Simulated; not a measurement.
# FeHo6Bi2, PBE: a self-consistent calculation at fixed positions

Program: an electronic-structure code (development build), plane waves with its own PAW datasets. The cell is strained, with displaced atoms. It was generated, and needn't be a real material.

## Input

Lengths are in Å, energies in eV and positions fractional. Keys for the starting density, mixing and convergence are left out.

```yaml
crystal:
  lattice:
    - [8.236231, -0.000987, 0.001851]
    - [-4.118971, 7.13258, -0.001833]
    - [0.000937, -0.000531, 4.171166]
  atoms:
    - { symbol: Fe, position: [0.997863, 0.004248, 0.484072] }
    - { symbol: Ho, position: [0.218489, 0.995769, 0.992674] }
    - { symbol: Ho, position: [0.806734, 0.798489, 0.964761] }
    - { symbol: Ho, position: [0.017167, 0.254806, 0.013703] }
    - { symbol: Ho, position: [0.611171, 0.024862, 0.492864] }
    - { symbol: Ho, position: [0.384698, 0.403858, 0.525598] }
    - { symbol: Ho, position: [0.02314, 0.608202, 0.492448] }
    - { symbol: Bi, position: [0.289331, 0.628016, 0.986369] }
    - { symbol: Bi, position: [0.668284, 0.345501, 0.957671] }
kpoints:
  mp_grid: { grid: [3, 3, 4], shift: [0.0, 0.0, 0.0] }
magnetization:
  spin_polarized: false
scf:
  occupations: { method: fermi_dirac }
  lower_state_search: "off"
hamiltonian:
  pseudopotentials: { kind: paw }
  xc: pbe
basis:
  ecutwfc: 420
```

## Result

- Free energy: -97178.0583 eV per cell, -10797.5620 eV per atom (its zero depends on the PAW datasets)
- Energy extrapolated to zero smearing: -97176.0961 eV per cell
- Valence electrons: 172
- k-points at the start of the run: 19
- Spin: not polarised

Electrons near each atom are the smooth valence density's integral over a sphere (radii in Å: Fe 1.40, Ho 1.40, Bi 1.40). The spheres may overlap, only waves up to 11 Å⁻¹ are summed, and the values aren't ionic charges.

| Atom | Electrons |
|---|---|
| Fe 1 | 15.71 |
| Ho 2 | 19.08 |
| Ho 3 | 19.12 |
| Ho 4 | 19.14 |
| Ho 5 | 18.91 |
| Ho 6 | 18.97 |
| Ho 7 | 19.01 |
| Bi 8 | 13.17 |
| Bi 9 | 13.03 |

Long-wave Fourier components of the smooth valence density, as its integral over the cell times exp(-iG·r), in electrons:

| h k l | d, Å | Re | Im |
|---|---|---|---|
| 1 -1 0 | 7.133 | 12.2 | 1.62 |
| 0 1 0 | 7.132 | 11.0 | -3.99 |
| 1 0 0 | 7.132 | 24.8 | -7.16 |
| 0 0 1 | 4.171 | 7.20 | 6.40 |
| 1 -2 0 | 4.118 | 0.51 | -1.95 |
| 2 -1 0 | 4.118 | 7.69 | -4.14 |
| 1 1 0 | 4.117 | 3.82 | 22.2 |
| 1 -1 1 | 3.602 | 11.6 | 0.95 |
| 0 1 -1 | 3.601 | 5.27 | 3.96 |
| 1 0 1 | 3.601 | 9.63 | -6.30 |
| 0 1 1 | 3.600 | 2.67 | -3.27 |
| 1 0 -1 | 3.600 | 13.6 | 3.10 |
| 1 -1 -1 | 3.600 | 4.65 | -7.37 |
| 2 -2 0 | 3.567 | 17.4 | -0.83 |

This state isn't known to be the ground state.
